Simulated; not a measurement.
# Cl2N2Hf2Ca2Al4Ge4, a composed functional: a self-consistent calculation at fixed positions

Program: an electronic-structure code (development build), plane waves with its own PAW datasets. The cell is a stack of two films. It was generated, and needn't be a real material.

## Input

Lengths are in Å, energies in eV and positions fractional. Keys for the starting density, mixing and convergence are left out.

```yaml
crystal:
  lattice:
    - [3.815209, 0.011141, -0.018289]
    - [0.022721, 7.706498, 0.065711]
    - [-0.056838, 0.100135, 12.192217]
  atoms:
    - { symbol: Cl, position: [0.358746, 0.283868, 0.246781] }
    - { symbol: Cl, position: [0.867452, 0.58588, 0.060275] }
    - { symbol: "N", position: [0.396473, 0.856107, 0.245647] }
    - { symbol: "N", position: [0.849615, 0.952376, 0.084055] }
    - { symbol: Hf, position: [0.878593, 0.007807, 0.251311] }
    - { symbol: Hf, position: [0.345962, 0.848268, 0.087622] }
    - { symbol: Ca, position: [0.716928, 0.313785, 0.485569] }
    - { symbol: Ca, position: [0.257829, 0.337895, 0.792116] }
    - { symbol: Al, position: [0.181965, 0.966428, 0.61082] }
    - { symbol: Al, position: [0.772751, 0.994339, 0.907572] }
    - { symbol: Al, position: [0.18319, 0.731006, 0.400829] }
    - { symbol: Al, position: [0.711283, 0.684811, 0.714477] }
    - { symbol: Ge, position: [0.270487, 0.605195, 0.594579] }
    - { symbol: Ge, position: [0.719958, 0.606658, 0.91004] }
    - { symbol: Ge, position: [0.266046, 0.021057, 0.394049] }
    - { symbol: Ge, position: [0.776193, 0.072934, 0.713084] }
kpoints:
  mp_grid: { grid: [5, 3, 2], shift: [0.0, 0.5, 0.5] }
magnetization:
  spin_polarized: false
scf:
  occupations: { method: fermi_dirac }
  lower_state_search: "off"
hamiltonian:
  pseudopotentials: { kind: paw }
  xc: { exchange: b88, correlation: pbe }
basis:
  ecutwfc: 420
```

## Result

- Free energy: -57475.3688 eV per cell, -3592.2106 eV per atom (its zero depends on the PAW datasets)
- Energy extrapolated to zero smearing: -57475.2612 eV per cell
- Valence electrons: 164
- k-points at the start of the run: 15
- Spin: not polarised

Electrons near each atom are the smooth valence density's integral over a sphere (radii in Å: Cl 1.28, N 1.02, Hf 1.40, Ca 1.40, Al 1.40, Ge 1.40). The spheres may overlap, only waves up to 11 Å⁻¹ are summed, and the values aren't ionic charges.

| Atom | Electrons |
|---|---|
| Cl 1 | 6.21 |
| Cl 2 | 6.55 |
| N 3 | 5.03 |
| N 4 | 5.04 |
| Hf 5 | 24.35 |
| Hf 6 | 24.52 |
| Ca 7 | 8.36 |
| Ca 8 | 8.46 |
| Al 9 | 2.20 |
| Al 10 | 1.92 |
| Al 11 | 2.10 |
| Al 12 | 2.09 |
| Ge 13 | 13.10 |
| Ge 14 | 13.53 |
| Ge 15 | 13.52 |
| Ge 16 | 13.27 |

Long-wave Fourier components of the smooth valence density, as its integral over the cell times exp(-iG·r), in electrons:

| h k l | d, Å | Re | Im |
|---|---|---|---|
| 0 0 1 | 12.191 | 8.71 | -22.5 |
| 0 1 0 | 7.706 | 38.3 | 18.6 |
| 0 1 1 | 6.563 | 9.98 | -15.8 |
| 0 1 -1 | 6.465 | -9.02 | 68.8 |
| 0 0 2 | 6.095 | -14.0 | -15.8 |
| 0 1 2 | 4.820 | -9.18 | 14.8 |
| 0 1 -2 | 4.742 | -52.5 | 28.5 |
| 0 0 3 | 4.064 | 2.73 | -2.87 |
| 0 2 0 | 3.853 | 29.0 | -1.68 |
| 1 0 0 | 3.815 | -1.34 | -2.33 |
| 0 2 1 | 3.692 | 20.3 | 3.25 |
| 0 2 -1 | 3.656 | -32.5 | 27.6 |
| 1 0 -1 | 3.651 | 4.62 | 13.9 |
| 1 0 1 | 3.631 | -13.4 | 4.96 |

This state isn't known to be the ground state.
